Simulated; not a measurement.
# Ag2Se4Al2, revPBE: a self-consistent calculation at fixed positions

Program: an electronic-structure code (development build), plane waves with its own PAW datasets. The cell is a known structure type with other elements put in, at an estimated volume, with no exact symmetry. It was generated, and needn't be a real material.

## Input

Lengths are in Å, energies in eV and positions fractional. Keys for the starting density, mixing and convergence are left out.

```yaml
crystal:
  lattice:
    - [0.03110457, 5.89891686, 0.00481052]
    - [5.89451889, 0.03110457, 0.01752278]
    - [2.94699888, 2.9606695, -5.29884491]
  atoms:
    - { symbol: Ag, position: [0.040561, 0.997161, 0.967437] }
    - { symbol: Ag, position: [0.7613, 0.236603, 0.499823] }
    - { symbol: Se, position: [0.398121, 0.396241, 0.7168] }
    - { symbol: Se, position: [0.609113, 0.12632, 0.246087] }
    - { symbol: Se, position: [0.862937, 0.828054, 0.749585] }
    - { symbol: Se, position: [0.129442, 0.637315, 0.246775] }
    - { symbol: Al, position: [0.527086, 0.506038, 0.012952] }
    - { symbol: Al, position: [0.232131, 0.700856, 0.519877] }
kpoints:
  mp_grid: { grid: [4, 4, 4], shift: [0.5, 0.5, 0.0] }
magnetization:
  spin_polarized: false
scf:
  occupations: { method: fermi_dirac, width: 0.0196 }
  lower_state_search: "off"
hamiltonian:
  pseudopotentials: { kind: paw }
  xc: revpbe
basis:
  ecutwfc: 420
```

## Result

- Free energy: -38168.6330 eV per cell, -4771.0791 eV per atom (its zero depends on the PAW datasets)
- Energy extrapolated to zero smearing: -38168.6330 eV per cell
- Valence electrons: 108
- k-points at the start of the run: 32
- Spin: not polarised

Electrons near each atom are the smooth valence density's integral over a sphere (radii in Å: Ag 1.40, Se 1.40, Al 1.40). The spheres may overlap, only waves up to 11 Å⁻¹ are summed, and the values aren't ionic charges.

| Atom | Electrons |
|---|---|
| Ag 1 | 18.20 |
| Ag 2 | 18.24 |
| Se 3 | 15.30 |
| Se 4 | 15.18 |
| Se 5 | 15.37 |
| Se 6 | 15.31 |
| Al 7 | 2.35 |
| Al 8 | 2.34 |

Long-wave Fourier components of the smooth valence density, as the integral over the cell of the density times exp(-iG·r), in electrons:

| h k l | d, Å | Re | Im |
|---|---|---|---|
| 0 0 1 | 5.310 | -2.63 | 3.08 |
| 0 1 0 | 5.167 | 11.8 | -9.97 |
| 1 0 0 | 5.160 | 12.2 | 11.8 |
| 1 0 1 | 5.153 | 12.2 | -14.0 |
| 0 1 1 | 5.141 | 12.2 | 15.1 |
| 1 1 1 | 4.192 | 0.80 | -4.84 |
| 1 -1 0 | 4.148 | -0.59 | -6.65 |
| 1 1 0 | 3.299 | 26.9 | 42.1 |
| 1 1 2 | 3.281 | 34.6 | -42.7 |
| 1 -1 1 | 3.273 | 25.7 | 42.1 |
| 1 -1 -1 | 3.264 | 22.6 | -53.7 |
| 0 1 -1 | 3.043 | 15.9 | 15.2 |
| 1 0 -1 | 3.037 | 14.7 | -16.0 |
| 1 0 2 | 3.033 | 12.2 | 16.8 |

This state isn't known to be the ground state.
